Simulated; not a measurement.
# Ga4ClBr7H4, r2SCAN: a self-consistent calculation at fixed positions

Program: an electronic-structure code (development build), plane waves with its own PAW datasets. The cell is a crystal's, with a point defect. It was generated, and needn't be a real material.

## Input

Lengths are in Å, energies in eV and positions fractional. Keys for the starting density, mixing and convergence are left out.

```yaml
crystal:
  lattice:
    - [6.151797, 0.084894, 0.008241]
    - [2.994241, -6.050429, 0.062013]
    - [0.589288, 0.104183, -9.969933]
  atoms:
    - { symbol: Ga, position: [0.327029, 0.740055, 0.424265] }
    - { symbol: Ga, position: [0.926862, 0.745883, 0.080434] }
    - { symbol: Ga, position: [0.662144, 0.259361, 0.575221] }
    - { symbol: Ga, position: [0.061787, 0.262928, 0.921487] }
    - { symbol: Cl, position: [0.960075, 0.781415, 0.423296] }
    - { symbol: Br, position: [0.258617, 0.774783, 0.081467] }
    - { symbol: Br, position: [0.031811, 0.2303, 0.582617] }
    - { symbol: Br, position: [0.736922, 0.216469, 0.919251] }
    - { symbol: Br, position: [0.440883, 0.633663, 0.644226] }
    - { symbol: Br, position: [0.927365, 0.63588, 0.859287] }
    - { symbol: Br, position: [0.560567, 0.355174, 0.356981] }
    - { symbol: Br, position: [0.070607, 0.363747, 0.139794] }
    - { symbol: H, position: [0.401275, 0.889566, 0.367849] }
    - { symbol: H, position: [0.696124, 0.880652, 0.13237] }
    - { symbol: H, position: [0.581888, 0.11567, 0.630587] }
    - { symbol: H, position: [0.282094, 0.131614, 0.875119] }
kpoints:
  mp_grid: { grid: [3, 3, 2], shift: [0.0, 0.0, 0.0] }
magnetization:
  spin_polarized: false
scf:
  occupations: { method: cold, width: 0.0443 }
  lower_state_search: "off"
hamiltonian:
  pseudopotentials: { kind: paw }
  xc: r2scan
basis:
  ecutwfc: 500
```

## Result

- Free energy: -35866.3777 eV per cell, -2241.6486 eV per atom (its zero depends on the PAW datasets)
- Energy extrapolated to zero smearing: -35866.3777 eV per cell
- Valence electrons: 112
- k-points at the start of the run: 10
- Spin: not polarised

Electrons near each atom are the smooth valence density's integral over a sphere (radii in Å: Ga 1.40, Cl 1.28, Br 1.40, H 0.66). The spheres may overlap, only waves up to 11 Å⁻¹ are summed, and the values aren't ionic charges.

| Atom | Electrons |
|---|---|
| Ga 1 | 12.53 |
| Ga 2 | 12.71 |
| Ga 3 | 12.68 |
| Ga 4 | 12.83 |
| Cl 5 | 6.27 |
| Br 6 | 6.29 |
| Br 7 | 6.22 |
| Br 8 | 6.27 |
| Br 9 | 6.21 |
| Br 10 | 6.23 |
| Br 11 | 6.21 |
| Br 12 | 6.24 |
| H 13 | 0.77 |
| H 14 | 0.77 |
| H 15 | 0.79 |
| H 16 | 0.83 |

Long-wave Fourier components of the smooth valence density, as its integral over the cell times exp(-iG·r), in electrons:

| h k l | d, Å | Re | Im |
|---|---|---|---|
| 0 0 1 | 9.969 | -0.21 | -0.01 |
| 0 1 0 | 6.090 | -10.6 | -0.07 |
| 1 0 0 | 5.541 | 17.3 | 0.70 |
| 1 1 0 | 5.426 | 16.9 | 1.55 |
| 0 1 -1 | 5.242 | -20.4 | 0.42 |
| 0 1 1 | 5.154 | 20.3 | -0.86 |
| 0 0 2 | 4.985 | 31.3 | -0.02 |
| 1 0 1 | 4.973 | 21.7 | 0.28 |
| 1 1 1 | 4.853 | -20.3 | -1.20 |
| 1 0 -1 | 4.724 | 37.2 | 0.81 |
| 1 1 -1 | 4.684 | -37.2 | -1.05 |
| 0 1 -2 | 3.894 | 1.86 | -0.03 |
| 1 0 2 | 3.822 | 17.7 | 1.16 |
| 0 1 2 | 3.822 | 2.49 | 0.33 |

This state isn't known to be the ground state.
